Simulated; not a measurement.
# Ta2O5, r2SCAN: a self-consistent calculation at fixed positions

Program: an electronic-structure code (development build), plane waves with its own PAW datasets. The cell is strained, with displaced atoms. It was generated, and needn't be a real material.

## Input

Lengths are in Å, energies in eV and positions fractional. Keys for the starting density, mixing and convergence are left out.

```yaml
crystal:
  lattice:
    - [2.60683363, 2.38418671, 0.02684556]
    - [2.60606153, -2.38332817, 0.00974444]
    - [1.78497626, -0.01993582, -5.50494127]
  atoms:
    - { symbol: Ta, position: [0.23004402, 0.22433693, 0.73784985] }
    - { symbol: Ta, position: [0.79848878, 0.78424481, 0.27612986] }
    - { symbol: O, position: [0.3330137, 0.05706301, 0.05766106] }
    - { symbol: O, position: [0.99522696, 0.65632719, 0.92606297] }
    - { symbol: O, position: [0.74646301, 0.41308228, 0.67585777] }
    - { symbol: O, position: [0.56146581, 0.22572597, 0.3308136] }
    - { symbol: O, position: [0.18929587, 0.79695472, 0.50108756] }
kpoints:
  mp_grid: { grid: [5, 5, 3], shift: [0.0, 0.5, 0.0] }
magnetization:
  spin_polarized: false
scf:
  occupations: { method: cold, width: 0.0118 }
  lower_state_search: "off"
hamiltonian:
  pseudopotentials: { kind: paw }
  xc: r2scan
basis:
  ecutwfc: 500
```

## Result

- Free energy: -22734.2875 eV per cell, -3247.7554 eV per atom (its zero depends on the PAW datasets)
- Energy extrapolated to zero smearing: -22734.2875 eV per cell
- Valence electrons: 56
- k-points at the start of the run: 38
- Spin: not polarised

Electrons near each atom are the smooth valence density's integral over a sphere (radii in Å: Ta 1.40, O 0.95). The spheres may overlap, only waves up to 11 Å⁻¹ are summed, and the values aren't ionic charges.

| Atom | Electrons |
|---|---|
| Ta 1 | 11.93 |
| Ta 2 | 11.66 |
| O 3 | 5.83 |
| O 4 | 5.79 |
| O 5 | 5.96 |
| O 6 | 5.95 |
| O 7 | 5.85 |

Long-wave Fourier components of the smooth valence density, as its integral over the cell times exp(-iG·r), in electrons:

| h k l | d, Å | Re | Im |
|---|---|---|---|
| 0 0 1 | 5.517 | -2.90 | 0.81 |
| 1 0 0 | 3.445 | 2.76 | -2.19 |
| 0 1 0 | 3.436 | 2.55 | -0.42 |
| 0 1 1 | 3.245 | 10.8 | -7.10 |
| 1 0 1 | 3.233 | 11.2 | 2.59 |
| 0 0 2 | 2.759 | -5.92 | 1.75 |
| 1 0 -1 | 2.686 | -5.39 | -7.59 |
| 0 1 -1 | 2.672 | -5.77 | 6.80 |
| 1 1 1 | 2.575 | -1.25 | 0.13 |
| 1 1 0 | 2.485 | -7.48 | 2.64 |
| 0 1 2 | 2.418 | -1.76 | 7.46 |
| 1 0 2 | 2.406 | -0.59 | -7.05 |
| 1 -1 0 | 2.384 | 0.15 | -16.5 |
| 1 1 2 | 2.207 | -3.70 | -1.79 |

This state isn't known to be the ground state.
